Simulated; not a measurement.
# SrInHSi, r2SCAN: a self-consistent calculation at fixed positions

Program: an electronic-structure code (development build), plane waves with its own PAW datasets. The cell is a known structure type with other elements put in, at an estimated volume, with no exact symmetry. It was generated, and needn't be a real material.

## Input

Lengths are in Å, energies in eV and positions fractional. Keys for the starting density, mixing and convergence are left out.

```yaml
crystal:
  lattice:
    - [2.10587435, 3.7811132, -0.01408663]
    - [-2.27535222, 3.87896055, -0.04628839]
    - [0.03846272, -0.04163581, 5.27898356]
  atoms:
    - { symbol: Sr, position: [0.995357, 0.00902, 0.984896] }
    - { symbol: In, position: [0.668753, 0.674582, 0.537278] }
    - { symbol: H, position: [0.677526, 0.674722, 0.902272] }
    - { symbol: Si, position: [0.329315, 0.334707, 0.449101] }
kpoints:
  mp_grid: { grid: [5, 5, 4], shift: [0.0, 0.5, 0.0] }
magnetization:
  spin_polarized: false
scf:
  occupations: { method: fermi_dirac }
  lower_state_search: "off"
hamiltonian:
  pseudopotentials: { kind: paw }
  xc: r2scan
basis:
  ecutwfc: 500
```

## Result

- Free energy: -9823.4584 eV per cell, -2455.8646 eV per atom (its zero depends on the PAW datasets)
- Energy extrapolated to zero smearing: -9823.4583 eV per cell
- Valence electrons: 28
- k-points at the start of the run: 51
- Spin: not polarised

Electrons near each atom are the smooth valence density's integral over a sphere (radii in Å: Sr 1.40, In 1.40, H 0.66, Si 1.40). The spheres may overlap, only waves up to 11 Å⁻¹ are summed, and the values aren't ionic charges.

| Atom | Electrons |
|---|---|
| Sr 1 | 7.97 |
| In 2 | 11.66 |
| H 3 | 0.67 |
| Si 4 | 3.29 |

Long-wave Fourier components of the smooth valence density, as its integral over the cell times exp(-iG·r), in electrons:

| h k l | d, Å | Re | Im |
|---|---|---|---|
| 0 0 1 | 5.278 | -4.89 | 2.80 |
| 0 1 0 | 3.875 | 0.31 | 6.84 |
| 1 1 0 | 3.827 | -0.72 | -6.72 |
| 1 0 0 | 3.729 | 0.07 | 7.07 |
| 0 1 -1 | 3.154 | 11.0 | -5.15 |
| 1 1 -1 | 3.121 | 6.98 | 5.32 |
| 0 1 1 | 3.094 | 6.15 | -5.83 |
| 1 1 1 | 3.076 | 11.2 | 4.09 |
| 1 0 1 | 3.052 | 6.26 | -5.30 |
| 1 0 -1 | 3.039 | 10.8 | -4.43 |
| 0 0 2 | 2.639 | 10.5 | -1.30 |
| 1 2 0 | 2.248 | 9.27 | -0.97 |
| 0 1 -2 | 2.202 | -1.27 | 2.88 |
| 1 -1 0 | 2.189 | 8.86 | 0.45 |

This state isn't known to be the ground state.
